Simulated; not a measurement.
# O3CrEr, PBE: a self-consistent calculation at fixed positions

Program: an electronic-structure code (development build), plane waves with its own PAW datasets. The cell is a known structure type with other elements put in, then strained and with its atoms displaced. It was generated, and needn't be a real material.

## Input

Lengths are in Å, energies in eV and positions fractional. Keys for the starting density, mixing and convergence are left out.

```yaml
crystal:
  lattice:
    - [3.885197, -0.009832, 0.056355]
    - [-0.009832, 3.86775, 0.057161]
    - [0.056355, 0.057161, 3.742768]
  atoms:
    - { symbol: O, position: [0.520514, 0.503406, 0.984549] }
    - { symbol: O, position: [0.007971, 0.501101, 0.474694] }
    - { symbol: O, position: [0.496241, 0.007977, 0.496646] }
    - { symbol: Cr, position: [0.483919, 0.547441, 0.499531] }
    - { symbol: Er, position: [0.966843, 0.0213, 0.99308] }
kpoints:
  mp_grid: { grid: [5, 5, 5], shift: [0.5, 0.5, 0.5] }
magnetization:
  spin_polarized: false
scf:
  occupations: { method: fermi_dirac }
  lower_state_search: "off"
hamiltonian:
  pseudopotentials: { kind: paw }
  xc: pbe
basis:
  ecutwfc: 420
```

## Result

- Free energy: -17170.2858 eV per cell, -3434.0572 eV per atom (its zero depends on the PAW datasets)
- Energy extrapolated to zero smearing: -17169.9553 eV per cell
- Valence electrons: 54
- k-points at the start of the run: 63
- Spin: not polarised

Electrons near each atom are the smooth valence density's integral over a sphere (radii in Å: O 0.95, Cr 1.40, Er 1.40). The spheres may overlap, only waves up to 11 Å⁻¹ are summed, and the values aren't ionic charges.

| Atom | Electrons |
|---|---|
| O 1 | 5.73 |
| O 2 | 5.70 |
| O 3 | 5.73 |
| Cr 4 | 14.91 |
| Er 5 | 19.89 |

Long-wave Fourier components of the smooth valence density, as the integral over the cell of the density times exp(-iG·r), in electrons:

| h k l | d, Å | Re | Im |
|---|---|---|---|
| 1 0 0 | 3.884 | 0.71 | 2.67 |
| 0 1 0 | 3.866 | 1.25 | 0.80 |
| 0 0 1 | 3.740 | 0.96 | 0.27 |
| 1 -1 0 | 2.748 | 16.7 | 7.47 |
| 1 0 1 | 2.735 | 17.7 | 4.19 |
| 1 1 0 | 2.732 | 17.9 | -0.97 |
| 0 1 1 | 2.730 | 17.7 | -3.35 |
| 1 0 -1 | 2.655 | 17.8 | 4.85 |
| 0 1 -1 | 2.649 | 17.1 | -4.80 |
| 1 1 1 | 2.252 | 14.8 | 2.99 |
| 1 -1 -1 | 2.215 | 14.4 | -0.70 |
| 1 -1 1 | 2.214 | 14.2 | 2.11 |
| 1 1 -1 | 2.163 | 14.1 | 0.07 |
| 2 0 0 | 1.942 | 23.9 | 4.39 |

This state isn't known to be the ground state. Spin polarisation was switched off, and a magnetic state may lie much lower.
